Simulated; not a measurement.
# Er7Te2Rh2, a composed functional: a self-consistent calculation at fixed positions

Program: an electronic-structure code (development build), plane waves with its own PAW datasets. The cell is a known structure type with other elements put in, at an estimated volume. It was generated, and needn't be a real material.

## Input

Lengths are in Å, energies in eV and positions fractional. Keys for the starting density, mixing and convergence are left out.

```yaml
crystal:
  lattice:
    - [0.0, 3.847049, 0.0]
    - [7.691191, -1.923524, 4.730245]
    - [7.691191, 1.923524, -4.730245]
  atoms:
    - { symbol: Er, position: [0.3195, 0.8195, 0.1805] }
    - { symbol: Er, position: [0.94043, 0.12545, 0.24459] }
    - { symbol: Er, position: [0.94043, 0.75541, 0.87455] }
    - { symbol: Er, position: [0.58675, 0.73215, 0.55865] }
    - { symbol: Er, position: [0.58675, 0.44135, 0.26785] }
    - { symbol: Er, position: [0.73555, 0.10356, 0.63246] }
    - { symbol: Er, position: [0.73555, 0.36754, 0.89644] }
    - { symbol: Te, position: [0.0836, 0.0836, 0.9164] }
    - { symbol: Te, position: [0.9824, 0.4824, 0.5176] }
    - { symbol: Rh, position: [0.2472, 0.985, 0.4906] }
    - { symbol: Rh, position: [0.2472, 0.5094, 0.015] }
kpoints:
  mp_grid: { grid: [5, 3, 3], shift: [0.0, 0.0, 0.0] }
magnetization:
  spin_polarized: false
scf:
  occupations: { method: fermi_dirac }
  lower_state_search: "off"
hamiltonian:
  pseudopotentials: { kind: paw }
  xc:
    exchange: { pbe: { weight: 1.0, kappa: 0.598, mu: 0.1868 } }
    correlation: pbe
basis:
  ecutwfc: 420
```

## Result

- Free energy: -110918.7129 eV per cell, -10083.5194 eV per atom (its zero depends on the PAW datasets)
- Energy extrapolated to zero smearing: -110916.7913 eV per cell
- Valence electrons: 220
- k-points at the start of the run: 16
- Spin: not polarised

Electrons near each atom are the smooth valence density's integral over a sphere (radii in Å: Er 1.40, Te 1.40, Rh 1.40). The spheres may overlap, only waves up to 11 Å⁻¹ are summed, and the values aren't ionic charges.

| Atom | Electrons |
|---|---|
| Er 1 | 19.99 |
| Er 2 | 20.11 |
| Er 3 | 20.11 |
| Er 4 | 20.05 |
| Er 5 | 20.05 |
| Er 6 | 20.09 |
| Er 7 | 20.09 |
| Te 8 | 14.28 |
| Te 9 | 14.28 |
| Rh 10 | 16.35 |
| Rh 11 | 16.35 |

Long-wave Fourier components of the smooth valence density, as its integral over the cell times exp(-iG·r), in electrons:

| h k l | d, Å | Re | Im |
|---|---|---|---|
| 0 0 1 | 8.058 | 2.96 | -3.37 |
| 0 1 0 | 8.058 | 2.96 | 3.37 |
| 0 1 1 | 7.691 | -23.6 | 0.00 |
| 0 1 -1 | 4.730 | -13.5 | -9.33 |
| 0 1 2 | 4.508 | 0.31 | -1.15 |
| 0 2 1 | 4.508 | 0.31 | 1.15 |
| 0 0 2 | 4.029 | 14.1 | 1.26 |
| 0 2 0 | 4.029 | 14.1 | -1.26 |
| 0 2 2 | 3.846 | -0.20 | 0.00 |
| 1 0 1 | 3.732 | -7.40 | 0.00 |
| 1 -1 0 | 3.732 | -7.40 | 0.00 |
| 1 0 0 | 3.564 | 13.2 | 17.2 |
| 1 -1 1 | 3.564 | 13.2 | -17.2 |
| 1 0 2 | 3.233 | -0.78 | 9.45 |

This state isn't known to be the ground state.
